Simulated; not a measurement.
# B2Os3Zr, r2SCAN: a self-consistent calculation at fixed positions

Program: an electronic-structure code (development build), plane waves with its own PAW datasets. The cell is a known structure type with other elements put in, then strained and with its atoms displaced. It was generated, and needn't be a real material.

## Input

Lengths are in Å, energies in eV and positions fractional. Keys for the starting density, mixing and convergence are left out.

```yaml
crystal:
  lattice:
    - [5.181919, -0.003183, -0.026572]
    - [-2.593716, 4.604382, 0.028554]
    - [-0.014925, 0.009902, 2.876094]
  atoms:
    - { symbol: B, position: [0.372508, 0.679636, 0.000199] }
    - { symbol: B, position: [0.714508, 0.361805, 0.953485] }
    - { symbol: Os, position: [0.463005, 0.96184, 0.550619] }
    - { symbol: Os, position: [0.496814, 0.468158, 0.456918] }
    - { symbol: Os, position: [0.980338, 0.512145, 0.410046] }
    - { symbol: Zr, position: [0.008064, 0.977955, 0.962419] }
kpoints:
  mp_grid: { grid: [4, 4, 6], shift: [0.0, 0.0, 0.0] }
magnetization:
  spin_polarized: false
scf:
  occupations: { method: tetrahedron }
  lower_state_search: "off"
hamiltonian:
  pseudopotentials: { kind: paw }
  xc: r2scan
basis:
  ecutwfc: 500
```

## Result

- Free energy: -38699.3515 eV per cell, -6449.8919 eV per atom (its zero depends on the PAW datasets)
- Valence electrons: 66
- k-points at the start of the run: 52
- Spin: not polarised

Electrons near each atom are the smooth valence density's integral over a sphere (radii in Å: B 1.15, Os 1.40, Zr 1.40). The spheres may overlap, only waves up to 11 Å⁻¹ are summed, and the values aren't ionic charges.

| Atom | Electrons |
|---|---|
| B 1 | 4.06 |
| B 2 | 4.33 |
| Os 3 | 15.82 |
| Os 4 | 15.82 |
| Os 5 | 16.09 |
| Zr 6 | 10.29 |

Long-wave Fourier components of the smooth valence density, as its integral over the cell times exp(-iG·r), in electrons:

| h k l | d, Å | Re | Im |
|---|---|---|---|
| 0 1 0 | 4.603 | -6.29 | 2.96 |
| 1 -1 0 | 4.518 | -5.94 | -5.93 |
| 1 0 0 | 4.513 | -5.53 | -1.46 |
| 0 0 1 | 2.876 | -16.0 | -2.59 |
| 1 -2 0 | 2.642 | -0.42 | 5.47 |
| 1 1 0 | 2.639 | -0.22 | -2.90 |
| 2 -1 0 | 2.591 | -0.74 | -1.70 |
| 0 1 1 | 2.446 | 8.82 | 8.85 |
| 1 -1 -1 | 2.440 | 9.90 | 1.25 |
| 1 0 -1 | 2.432 | 10.0 | 4.07 |
| 0 1 -1 | 2.432 | 9.84 | -8.65 |
| 1 0 1 | 2.419 | 11.5 | -2.14 |
| 1 -1 1 | 2.413 | 8.35 | 2.17 |
| 0 2 0 | 2.301 | 21.4 | 5.99 |

This state isn't known to be the ground state.
